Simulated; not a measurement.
# CoSmAs3, PBE with spin-orbit coupling: a self-consistent calculation at fixed positions

Program: an electronic-structure code (development build), plane waves with its own PAW datasets. The cell is a known structure type with other elements put in, at an estimated volume. It was generated, and needn't be a real material.

## Input

Lengths are in Å, energies in eV and positions fractional. Keys for the starting density, mixing and convergence are left out.

```yaml
crystal:
  lattice:
    - [4.598051, 0.0, 0.0]
    - [0.0, 4.598051, 0.0]
    - [0.0, 0.0, 4.598051]
  atoms:
    - { symbol: Co, position: [0.5, 0.5, 0.5], spin: 3, spin_axis: [0.24342, 0.96912, -0.0393] }
    - { symbol: Sm, position: [0.0, 0.0, 0.0], spin: 5, spin_axis: [0.24342, 0.96912, -0.0393] }
    - { symbol: As, position: [0.5, 0.5, 0.0] }
    - { symbol: As, position: [0.0, 0.5, 0.5] }
    - { symbol: As, position: [0.5, 0.0, 0.5] }
kpoints:
  mp_grid: { grid: [4, 4, 4], shift: [0.5, 0.5, 0.5] }
magnetization:
  noncollinear: true
  spin_orbit: true
scf:
  occupations: { method: gaussian, width: 0.0372 }
hamiltonian:
  pseudopotentials: { kind: paw_fr }
  xc: pbe
basis:
  ecutwfc: 420
```

## Result

- Free energy: -27949.5469 eV per cell, -5589.9094 eV per atom (its zero depends on the PAW datasets)
- Energy extrapolated to zero smearing: -27949.5444 eV per cell
- Valence electrons: 78
- k-points at the start of the run: 32
- Spin: spinor wavefunctions
- Total spin moment of the cell: about (3.4, 3.2, -3.4) μB

Electrons near each atom are the smooth valence density's integral over a sphere (radii in Å: Co 1.39, Sm 1.40, As 1.40). The spheres may overlap, only waves up to 11 Å⁻¹ are summed, and the values aren't ionic charges. The spin moments are the program's own, under a smooth weight round each atom that overlaps its neighbours', so an atom can show some of a neighbour's spin and they needn't add up to the total.

| Atom | Electrons | Spin moment (x, y, z), μB |
|---|---|---|
| Co 1 | 17.33 | 0.13, 0.12, -0.13 |
| Sm 2 | 13.72 | 3.02, 2.92, -3.05 |
| As 3 | 14.10 | -0.01, -0.01, 0.01 |
| As 4 | 14.10 | -0.01, -0.01, 0.01 |
| As 5 | 14.10 | -0.01, -0.01, 0.01 |

Long-wave Fourier components of the smooth valence density, as its integral over the cell times exp(-iG·r), in electrons:

| h k l | d, Å | Re | Im |
|---|---|---|---|
| 0 0 1 | 4.598 | -15.3 | 0.00 |
| 0 1 0 | 4.598 | -15.3 | 0.00 |
| 1 0 0 | 4.598 | -15.3 | 0.00 |
| 0 1 1 | 3.251 | 11.9 | 0.00 |
| 0 1 -1 | 3.251 | 11.9 | 0.00 |
| 1 0 1 | 3.251 | 11.9 | 0.00 |
| 1 0 -1 | 3.251 | 11.9 | 0.00 |
| 1 1 0 | 3.251 | 11.9 | 0.00 |
| 1 -1 0 | 3.251 | 11.9 | 0.00 |
| 1 1 1 | 2.655 | 23.4 | 0.00 |
| 1 1 -1 | 2.655 | 23.4 | 0.00 |
| 1 -1 1 | 2.655 | 23.4 | 0.00 |
| 1 -1 -1 | 2.655 | 23.4 | 0.00 |
| 0 0 2 | 2.299 | 41.6 | 0.00 |

This state isn't known to be the ground state. An open f shell has many self-consistent states, and a run often ends in a higher one.
